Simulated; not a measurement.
# KCd4P3, LDA with spin-orbit coupling: a self-consistent calculation at fixed positions

Program: an electronic-structure code (development build), plane waves with its own PAW datasets. The cell is a known structure type with other elements put in, at an estimated volume, with no exact symmetry. It was generated, and needn't be a real material.

## Input

Lengths are in Å, energies in eV and positions fractional. Keys for the starting density, mixing and convergence are left out.

```yaml
crystal:
  lattice:
    - [4.21325993, -0.02229335, 0.06508955]
    - [-2.12593715, 3.62870003, 0.02217539]
    - [-1.93673356, 1.38817288, 11.81584039]
  atoms:
    - { symbol: K, position: [0.546708, 0.536416, 0.498775] }
    - { symbol: Cd, position: [0.092607, 0.899142, 0.266421] }
    - { symbol: Cd, position: [0.899279, 0.130265, 0.729434] }
    - { symbol: Cd, position: [0.322257, 0.707412, 0.906069] }
    - { symbol: Cd, position: [0.723491, 0.310105, 0.096537] }
    - { symbol: P, position: [0.228114, 0.793422, 0.672674] }
    - { symbol: P, position: [0.780047, 0.252864, 0.300328] }
    - { symbol: P, position: [0.976669, 0.979835, 0.999029] }
kpoints:
  mp_grid: { grid: [5, 5, 2], shift: [0.5, 0.0, 0.0] }
magnetization:
  noncollinear: true
  spin_orbit: true
scf:
  occupations: { method: gaussian, width: 0.056 }
hamiltonian:
  pseudopotentials: { kind: paw_fr }
  xc: lda
basis:
  ecutwfc: 420
```

## Result

- Free energy: -36157.1889 eV per cell, -4519.6486 eV per atom (its zero depends on the PAW datasets)
- Energy extrapolated to zero smearing: -36157.1889 eV per cell
- Valence electrons: 104
- k-points at the start of the run: 26
- Spin: spinor wavefunctions, with every site's spin moment under 0.01 μB

Electrons near each atom are the smooth valence density's integral over a sphere (radii in Å: K 1.40, Cd 1.40, P 1.39). The spheres may overlap, only waves up to 11 Å⁻¹ are summed, and the values aren't ionic charges.

| Atom | Electrons |
|---|---|
| K 1 | 7.87 |
| Cd 2 | 19.00 |
| Cd 3 | 18.92 |
| Cd 4 | 18.78 |
| Cd 5 | 18.90 |
| P 6 | 4.55 |
| P 7 | 4.74 |
| P 8 | 4.52 |

Long-wave Fourier components of the smooth valence density, as its integral over the cell times exp(-iG·r), in electrons:

| h k l | d, Å | Re | Im |
|---|---|---|---|
| 0 0 1 | 11.822 | 20.0 | -0.65 |
| 0 0 2 | 5.911 | -15.7 | -1.91 |
| 0 0 3 | 3.941 | 5.62 | 1.85 |
| 1 -1 -1 | 3.634 | 15.3 | 4.23 |
| 1 0 0 | 3.618 | 13.2 | 4.01 |
| 1 -1 0 | 3.590 | -13.5 | 2.06 |
| 0 1 0 | 3.587 | 10.2 | 0.01 |
| 0 1 1 | 3.564 | -3.35 | -0.50 |
| 1 0 -1 | 3.520 | -5.99 | 2.49 |
| 1 0 1 | 3.402 | 0.51 | -2.98 |
| 1 -1 -2 | 3.368 | 6.10 | -2.34 |
| 0 1 -1 | 3.314 | -2.24 | -0.01 |
| 1 -1 1 | 3.266 | -56.7 | 0.01 |
| 0 1 2 | 3.261 | -53.6 | 5.21 |

This state isn't known to be the ground state.
